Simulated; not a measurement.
# MgS2, HSE06: a self-consistent calculation at fixed positions

Program: an electronic-structure code (development build), plane waves with its own PAW datasets. The cell is a known structure type with other elements put in, then strained and with its atoms displaced. It was generated, and needn't be a real material.

## Input

Lengths are in Å, energies in eV and positions fractional. Keys for the starting density, mixing and convergence are left out.

```yaml
crystal:
  lattice:
    - [3.408999, 0.048754, 0.06579]
    - [-1.662277, 3.020933, -0.144996]
    - [0.109333, -0.215112, 5.742029]
  atoms:
    - { symbol: Mg, position: [0.017502, 0.011518, 0.995607] }
    - { symbol: S, position: [0.356533, 0.743418, 0.260234] }
    - { symbol: S, position: [0.649891, 0.321709, 0.729352] }
kpoints:
  mp_grid: { grid: [4, 4, 2], shift: [0, 0, 0] }
magnetization:
  spin_polarized: false
scf:
  occupations: { method: cold, width: 0.0127 }
hamiltonian:
  pseudopotentials: { kind: paw }
  xc: hse06
basis:
  ecutwfc: 420
```

## Result

The hybrid ran on the mesh above. Its free energy and density were then corrected to a 6×6×3 mesh, by adding the change that a PBE run showed between the two meshes.

- Free energy: -3729.0287 eV per cell, -1243.0096 eV per atom (its zero depends on the PAW datasets)
- Valence electrons: 22
- k-points at the start of the run: 20
- Spin: not polarised

Electrons near each atom are the smooth valence density's integral over a sphere (radii in Å: Mg 1.40, S 1.32). The spheres may overlap, only waves up to 11 Å⁻¹ are summed, and the values aren't ionic charges.

| Atom | Electrons |
|---|---|
| Mg 1 | 9.24 |
| S 2 | 5.11 |
| S 3 | 5.10 |

Long-wave Fourier components of the smooth valence density, as its integral over the cell times exp(-iG·r), in electrons:

| h k l | d, Å | Re | Im |
|---|---|---|---|
| 0 0 1 | 5.727 | 7.84 | 0.21 |
| 0 1 0 | 3.038 | 5.86 | -0.23 |
| 1 0 0 | 3.010 | 3.93 | -0.73 |
| 1 -1 0 | 2.933 | 3.98 | -0.85 |
| 0 0 2 | 2.863 | 2.28 | 0.08 |
| 0 1 -1 | 2.771 | 2.82 | 0.29 |
| 1 -1 1 | 2.689 | 10.1 | 0.65 |
| 1 0 -1 | 2.667 | 9.99 | -1.10 |
| 1 0 1 | 2.663 | 3.67 | -0.60 |
| 0 1 1 | 2.604 | 10.4 | -0.94 |
| 1 -1 -1 | 2.539 | 3.89 | -0.86 |
| 0 1 -2 | 2.166 | 6.73 | -0.96 |
| 1 -1 2 | 2.125 | 6.93 | 0.39 |
| 1 0 -2 | 2.077 | 6.68 | -1.03 |

This state isn't known to be the ground state.
